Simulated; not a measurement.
# Cs2Hg2F5, PBE: a self-consistent calculation at fixed positions

Program: an electronic-structure code (development build), plane waves with its own PAW datasets. The cell is a crystal's, with a point defect. It was generated, and needn't be a real material.

## Input

Lengths are in Å, energies in eV and positions fractional. Keys for the starting density, mixing and convergence are left out.

```yaml
crystal:
  lattice:
    - [8.994191, -0.168708, 0.025192]
    - [-0.084354, 4.673141, 0.001975]
    - [0.012596, 0.001975, 4.625016]
  atoms:
    - { symbol: Cs, position: [0.001849, 0.993578, 0.011262] }
    - { symbol: Cs, position: [0.490656, 0.00451, 0.011593] }
    - { symbol: Hg, position: [0.246104, 0.500608, 0.494579] }
    - { symbol: Hg, position: [0.742087, 0.501203, 0.507076] }
    - { symbol: F, position: [0.005838, 0.49405, 0.495199] }
    - { symbol: F, position: [0.501446, 0.482005, 0.500137] }
    - { symbol: F, position: [0.254117, 0.989316, 0.499249] }
    - { symbol: F, position: [0.755024, 0.998116, 0.515546] }
    - { symbol: F, position: [0.753287, 0.515333, 0.990406] }
kpoints:
  mp_grid: { grid: [2, 4, 4], shift: [0.5, 0.5, 0.0] }
magnetization:
  spin_polarized: false
scf:
  occupations: { method: fermi_dirac }
  lower_state_search: "off"
hamiltonian:
  pseudopotentials: { kind: paw }
  xc: pbe
basis:
  ecutwfc: 420
```

## Result

- Free energy: -43012.7205 eV per cell, -4779.1912 eV per atom (its zero depends on the PAW datasets)
- Energy extrapolated to zero smearing: -43012.7032 eV per cell
- Valence electrons: 93
- k-points at the start of the run: 16
- Spin: not polarised

Electrons near each atom are the smooth valence density's integral over a sphere (radii in Å: Cs 1.40, Hg 1.40, F 0.96). The spheres may overlap, only waves up to 11 Å⁻¹ are summed, and the values aren't ionic charges.

| Atom | Electrons |
|---|---|
| Cs 1 | 6.68 |
| Cs 2 | 6.68 |
| Hg 3 | 18.53 |
| Hg 4 | 18.44 |
| F 5 | 6.66 |
| F 6 | 6.67 |
| F 7 | 6.64 |
| F 8 | 6.65 |
| F 9 | 6.66 |

Long-wave Fourier components of the smooth valence density, as its integral over the cell times exp(-iG·r), in electrons:

| h k l | d, Å | Re | Im |
|---|---|---|---|
| 1 0 0 | 8.990 | -0.27 | 6.16 |
| 0 1 0 | 4.671 | -27.6 | 0.40 |
| 0 0 1 | 4.625 | -40.6 | 0.17 |
| 2 0 0 | 4.495 | -27.5 | -1.41 |
| 1 -1 0 | 4.208 | 0.61 | -7.18 |
| 1 0 1 | 4.122 | -1.75 | 6.03 |
| 1 0 -1 | 4.103 | 2.74 | 6.43 |
| 1 1 0 | 4.084 | -0.06 | -5.52 |
| 2 -1 0 | 3.300 | 16.7 | 5.23 |
| 0 1 1 | 3.288 | 28.0 | 0.60 |
| 0 1 -1 | 3.285 | 28.1 | 1.13 |
| 2 0 1 | 3.232 | 27.5 | 0.71 |
| 2 0 -1 | 3.214 | 27.3 | 4.00 |
| 2 1 0 | 3.181 | 15.7 | 1.22 |

This state isn't known to be the ground state.
